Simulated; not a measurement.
# SCu, HSE06: a self-consistent calculation at fixed positions

Program: an electronic-structure code (development build), plane waves with its own PAW datasets. The cell is a known structure type with other elements put in, at an estimated volume. It was generated, and needn't be a real material.

## Input

Lengths are in Å, energies in eV and positions fractional. Keys for the starting density, mixing and convergence are left out.

```yaml
crystal:
  lattice:
    - [0.0, 2.58180674, 2.58180674]
    - [2.58180674, 0.0, 2.58180674]
    - [2.58180674, 2.58180674, 0.0]
  atoms:
    - { symbol: S, position: [0.5, 0.5, 0.5] }
    - { symbol: Cu, position: [0.0, 0.0, 0.0], spin: 1.0 }
kpoints:
  mp_grid: { grid: [6, 6, 6], shift: [0, 0, 0] }
magnetization:
  spin_polarized: true
scf:
  occupations: { method: cold, width: 0.0665 }
hamiltonian:
  pseudopotentials: { kind: paw }
  xc: hse06
basis:
  ecutwfc: 420
```

## Result

- Free energy: -7526.4510 eV per cell, -3763.2255 eV per atom (its zero depends on the PAW datasets)
- Energy extrapolated to zero smearing: -7526.4511 eV per cell
- Valence electrons: 25
- k-points at the start of the run: 16
- Spin: collinear
- Total spin moment of the cell: about 0.5 μB

Electrons near each atom are the smooth valence density's integral over a sphere (radii in Å: S 1.32, Cu 1.40). The spheres may overlap, only waves up to 11 Å⁻¹ are summed, and the values aren't ionic charges. The spin moments are the program's own, from other spheres that don't overlap.

| Atom | Electrons | Spin moment, μB |
|---|---|---|
| S 1 | 5.22 | 0.21 |
| Cu 2 | 18.18 | 0.19 |

Long-wave Fourier components of the smooth valence density, as its integral over the cell times exp(-iG·r), in electrons:

| h k l | d, Å | Re | Im |
|---|---|---|---|
| 0 0 1 | 2.981 | 12.0 | 0.00 |
| 0 1 0 | 2.981 | 12.0 | 0.00 |
| 1 0 0 | 2.981 | 12.0 | 0.00 |
| 1 1 1 | 2.981 | 12.0 | 0.00 |
| 0 1 1 | 2.582 | 15.4 | 0.00 |
| 1 0 1 | 2.582 | 15.4 | 0.00 |
| 1 1 0 | 2.582 | 15.4 | 0.00 |
| 0 1 -1 | 1.826 | 11.1 | 0.00 |
| 1 0 -1 | 1.826 | 11.1 | 0.00 |
| 1 1 2 | 1.826 | 11.1 | 0.00 |
| 1 2 1 | 1.826 | 11.1 | 0.00 |
| 1 -1 0 | 1.826 | 11.1 | 0.00 |
| 2 1 1 | 1.826 | 11.1 | 0.00 |
| 0 1 2 | 1.557 | 9.05 | 0.00 |

This state isn't known to be the ground state.
